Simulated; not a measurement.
# Se2KI, a composed functional: a self-consistent calculation at fixed positions

Program: an electronic-structure code (development build), plane waves with its own PAW datasets. The cell is a known structure type with other elements put in, at an estimated volume. It was generated, and needn't be a real material.

## Input

Lengths are in Å, energies in eV and positions fractional. Keys for the starting density, mixing and convergence are left out.

```yaml
crystal:
  lattice:
    - [4.143503, 0.0, 0.0]
    - [-2.071752, 3.588379, 0.0]
    - [0.0, -2.392249, 8.077805]
  atoms:
    - { symbol: Se, position: [0.276, 0.552, 0.828] }
    - { symbol: Se, position: [0.724, 0.448, 0.172] }
    - { symbol: K, position: [0.5, 0.0, 0.5] }
    - { symbol: I, position: [0.0, 0.0, 0.0] }
kpoints:
  mp_grid: { grid: [5, 5, 3], shift: [0.0, 0.0, 0.0] }
magnetization:
  spin_polarized: false
scf:
  occupations: { method: fermi_dirac, width: 0.0173 }
  lower_state_search: "off"
hamiltonian:
  pseudopotentials: { kind: paw }
  xc: { exchange: r2scan, correlation: pbe }
basis:
  ecutwfc: 500
```

## Result

- Free energy: -20024.2708 eV per cell, -5006.0677 eV per atom (its zero depends on the PAW datasets)
- Energy extrapolated to zero smearing: -20024.2693 eV per cell
- Valence electrons: 58
- k-points at the start of the run: 24
- Spin: not polarised

Electrons near each atom are the smooth valence density's integral over a sphere (radii in Å: Se 1.40, K 1.40, I 1.40). The spheres may overlap, only waves up to 11 Å⁻¹ are summed, and the values aren't ionic charges.

| Atom | Electrons |
|---|---|
| Se 1 | 15.03 |
| Se 2 | 15.03 |
| K 3 | 7.81 |
| I 4 | 15.02 |

Long-wave Fourier components of the smooth valence density, as its integral over the cell times exp(-iG·r), in electrons:

| h k l | d, Å | Re | Im |
|---|---|---|---|
| 0 0 1 | 8.078 | 21.8 | 0.00 |
| 0 0 2 | 4.039 | 4.03 | 0.00 |
| 0 1 -1 | 3.550 | 1.67 | 0.00 |
| 1 0 0 | 3.550 | 1.67 | 0.00 |
| 1 -1 0 | 3.550 | 1.67 | 0.00 |
| 1 0 -1 | 3.441 | -5.66 | 0.00 |
| 0 1 0 | 3.441 | -5.66 | 0.00 |
| 1 -1 1 | 3.441 | -5.66 | 0.00 |
| 0 1 -2 | 3.087 | 33.1 | 0.00 |
| 1 0 1 | 3.087 | 33.1 | 0.00 |
| 1 -1 -1 | 3.087 | 33.1 | 0.00 |
| 0 1 1 | 2.884 | -10.6 | 0.00 |
| 1 0 -2 | 2.884 | -10.6 | 0.00 |
| 1 -1 2 | 2.884 | -10.6 | 0.00 |

This state isn't known to be the ground state.
